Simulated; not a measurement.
# Ni3TbGa2, PBE: a self-consistent calculation at fixed positions

Program: an electronic-structure code (development build), plane waves with its own PAW datasets. The cell is a known structure type with other elements put in, then strained and with its atoms displaced. It was generated, and needn't be a real material.

## Input

Lengths are in Å, energies in eV and positions fractional. Keys for the starting density, mixing and convergence are left out.

```yaml
crystal:
  lattice:
    - [4.448456, 7.550273, 0.092801]
    - [-4.216971, 7.416625, -0.002306]
    - [0.043846, 0.024087, 3.952967]
  atoms:
    - { symbol: Ni, position: [0.496494, 0.504335, 0.519175] }
    - { symbol: Ni, position: [0.489814, 0.011978, 0.487319] }
    - { symbol: Ni, position: [0.99199, 0.510045, 0.51679] }
    - { symbol: Tb, position: [0.003557, 0.999561, 0.006416] }
    - { symbol: Ga, position: [0.321941, 0.345382, 0.961124] }
    - { symbol: Ga, position: [0.673337, 0.666277, 0.972385] }
kpoints:
  mp_grid: { grid: [3, 3, 5], shift: [0.0, 0.0, 0.0] }
magnetization:
  spin_polarized: true
scf:
  occupations: { method: fermi_dirac, width: 0.1013 }
hamiltonian:
  pseudopotentials: { kind: paw }
  xc: pbe
basis:
  ecutwfc: 420
```

## Result

- Free energy: -35018.7388 eV per cell, -5836.4565 eV per atom (its zero depends on the PAW datasets)
- Energy extrapolated to zero smearing: -35018.4117 eV per cell
- Valence electrons: 99
- k-points at the start of the run: 23
- Spin: collinear
- Total spin moment of the cell: about -3.2 μB

Electrons near each atom are the smooth valence density's integral over a sphere (radii in Å: Ni 1.38, Tb 1.40, Ga 1.40). The spheres may overlap, only waves up to 11 Å⁻¹ are summed, and the values aren't ionic charges. The spin moments are the program's own, from other spheres that don't overlap.

| Atom | Electrons | Spin moment, μB |
|---|---|---|
| Ni 1 | 16.85 | 0.88 |
| Ni 2 | 16.86 | 0.90 |
| Ni 3 | 16.87 | 0.84 |
| Tb 4 | 16.58 | -5.50 |
| Ga 5 | 11.49 | -0.02 |
| Ga 6 | 11.50 | -0.02 |

Long-wave Fourier components of the smooth valence density, as its integral over the cell times exp(-iG·r), in electrons:

| h k l | d, Å | Re | Im |
|---|---|---|---|
| 1 0 0 | 7.597 | -11.0 | -1.16 |
| 1 1 0 | 7.480 | -12.6 | 0.26 |
| 0 1 0 | 7.398 | -13.1 | 0.78 |
| 2 1 0 | 4.380 | 20.0 | -0.79 |
| 1 -1 0 | 4.330 | 20.0 | -2.44 |
| 1 2 0 | 4.266 | 19.8 | -0.80 |
| 0 0 1 | 3.952 | -11.7 | 5.96 |
| 2 0 0 | 3.799 | 46.0 | 3.12 |
| 2 2 0 | 3.740 | 48.5 | -0.98 |
| 0 2 0 | 3.699 | 48.8 | -4.19 |
| 1 0 1 | 3.542 | 19.1 | -1.17 |
| 1 1 1 | 3.511 | 16.7 | -1.64 |
| 0 1 -1 | 3.505 | 16.6 | 7.44 |
| 1 1 -1 | 3.478 | 17.9 | 0.78 |

This state isn't known to be the ground state. An open f shell has many self-consistent states, and a run often ends in a higher one.
